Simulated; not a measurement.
# Pb2I4, r2SCAN: a self-consistent calculation at fixed positions

Program: an electronic-structure code (development build), plane waves with its own PAW datasets. The cell is a known structure type with other elements put in, then strained and with its atoms displaced. It was generated, and needn't be a real material.

## Input

Lengths are in Å, energies in eV and positions fractional. Keys for the starting density, mixing and convergence are left out.

```yaml
crystal:
  lattice:
    - [4.87027, 0.077846, -0.079581]
    - [0.077846, 4.606946, -0.032675]
    - [-0.16527, -0.067857, 9.77002]
  atoms:
    - { symbol: Pb, position: [0.235303, 0.226177, 0.171935] }
    - { symbol: Pb, position: [0.722845, 0.74166, 0.84701] }
    - { symbol: I, position: [0.26782, 0.279186, 0.677548] }
    - { symbol: I, position: [0.761116, 0.780675, 0.354592] }
    - { symbol: I, position: [0.745329, 0.214497, 0.008947] }
    - { symbol: I, position: [0.221494, 0.772783, 0.015654] }
kpoints:
  mp_grid: { grid: [4, 4, 2], shift: [0.0, 0.5, 0.0] }
magnetization:
  spin_polarized: false
scf:
  occupations: { method: fermi_dirac, width: 0.0209 }
  lower_state_search: "off"
hamiltonian:
  pseudopotentials: { kind: paw }
  xc: r2scan
basis:
  ecutwfc: 500
```

## Result

- Free energy: -53952.8900 eV per cell, -8992.1483 eV per atom (its zero depends on the PAW datasets)
- Energy extrapolated to zero smearing: -53952.8900 eV per cell
- Valence electrons: 96
- k-points at the start of the run: 16
- Spin: not polarised

Electrons near each atom are the smooth valence density's integral over a sphere (radii in Å: Pb 1.40, I 1.40). The spheres may overlap, only waves up to 11 Å⁻¹ are summed, and the values aren't ionic charges.

| Atom | Electrons |
|---|---|
| Pb 1 | 12.07 |
| Pb 2 | 12.01 |
| I 3 | 15.05 |
| I 4 | 15.05 |
| I 5 | 15.39 |
| I 6 | 15.42 |

Long-wave Fourier components of the smooth valence density, as the integral over the cell of the density times exp(-iG·r), in electrons:

| h k l | d, Å | Re | Im |
|---|---|---|---|
| 0 0 1 | 9.765 | 28.4 | -1.57 |
| 0 0 2 | 4.883 | 5.43 | -0.59 |
| 1 0 0 | 4.866 | 0.61 | 0.15 |
| 0 1 0 | 4.605 | 5.92 | 0.25 |
| 1 0 -1 | 4.414 | -3.27 | 3.38 |
| 1 0 1 | 4.299 | 6.17 | -5.46 |
| 0 1 -1 | 4.186 | -0.87 | 5.09 |
| 0 1 1 | 4.144 | 9.85 | -6.99 |
| 1 0 -2 | 3.505 | 38.2 | 6.84 |
| 1 1 0 | 3.400 | -15.7 | 5.51 |
| 1 0 2 | 3.391 | -32.8 | 5.52 |
| 0 1 -2 | 3.372 | 37.0 | 4.03 |
| 0 1 2 | 3.328 | -28.3 | 7.24 |
| 1 -1 0 | 3.292 | 16.8 | 1.25 |

This state isn't known to be the ground state.
